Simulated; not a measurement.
# Hg2I4, a composed functional: a self-consistent calculation at fixed positions

Program: an electronic-structure code (development build), plane waves with its own PAW datasets. The cell is disordered. It was generated, and needn't be a real material.

## Input

Lengths are in Å, energies in eV and positions fractional. Keys for the starting density, mixing and convergence are left out.

```yaml
crystal:
  lattice:
    - [5.157971, 0.337281, 0.139145]
    - [0.661169, 7.289212, -0.184071]
    - [-0.218474, -1.583328, 6.489735]
  atoms:
    - { symbol: Hg, position: [0.526739, 0.607785, 0.516143] }
    - { symbol: Hg, position: [0.452183, 0.832031, 0.008688] }
    - { symbol: I, position: [0.170588, 0.291947, 0.223067] }
    - { symbol: I, position: [0.634438, 0.126129, 0.731349] }
    - { symbol: I, position: [0.97372, 0.793676, 0.313104] }
    - { symbol: I, position: [0.06364, 0.459834, 0.775559] }
kpoints:
  mp_grid: { grid: [4, 3, 3], shift: [0.0, 0.0, 0.0] }
magnetization:
  spin_polarized: false
scf:
  occupations: { method: tetrahedron }
  lower_state_search: "off"
hamiltonian:
  pseudopotentials: { kind: paw }
  xc: { exchange: { rpw86: 0.65, slater: 0.35 }, correlation: pbesol }
basis:
  ecutwfc: 420
```

## Result

- Free energy: -57417.6884 eV per cell, -9569.6147 eV per atom (its zero depends on the PAW datasets)
- Valence electrons: 108
- k-points at the start of the run: 19
- Spin: not polarised

Electrons near each atom are the smooth valence density's integral over a sphere (radii in Å: Hg 1.40, I 1.40). The spheres may overlap, only waves up to 11 Å⁻¹ are summed, and the values aren't ionic charges.

| Atom | Electrons |
|---|---|
| Hg 1 | 18.37 |
| Hg 2 | 18.37 |
| I 3 | 14.93 |
| I 4 | 14.93 |
| I 5 | 14.91 |
| I 6 | 14.90 |

Long-wave Fourier components of the smooth valence density, as the integral over the cell of the density times exp(-iG·r), in electrons:

| h k l | d, Å | Re | Im |
|---|---|---|---|
| 0 1 0 | 6.979 | -9.01 | 12.3 |
| 0 0 1 | 6.447 | -2.54 | 1.91 |
| 0 1 -1 | 5.513 | 3.85 | 2.58 |
| 1 0 0 | 5.108 | -8.59 | -7.04 |
| 1 1 0 | 4.463 | -16.2 | -2.44 |
| 0 1 1 | 4.215 | 25.7 | -7.22 |
| 1 0 1 | 4.042 | -14.3 | -26.2 |
| 1 0 -1 | 3.966 | 13.2 | 3.32 |
| 1 1 -1 | 3.960 | -12.4 | -10.3 |
| 1 -1 0 | 3.849 | -5.67 | 22.7 |
| 1 -1 1 | 3.565 | -32.6 | -22.0 |
| 0 2 0 | 3.490 | -13.9 | 4.01 |
| 0 2 -1 | 3.475 | -25.3 | -2.47 |
| 1 1 1 | 3.434 | -20.8 | -8.44 |

This state isn't known to be the ground state.
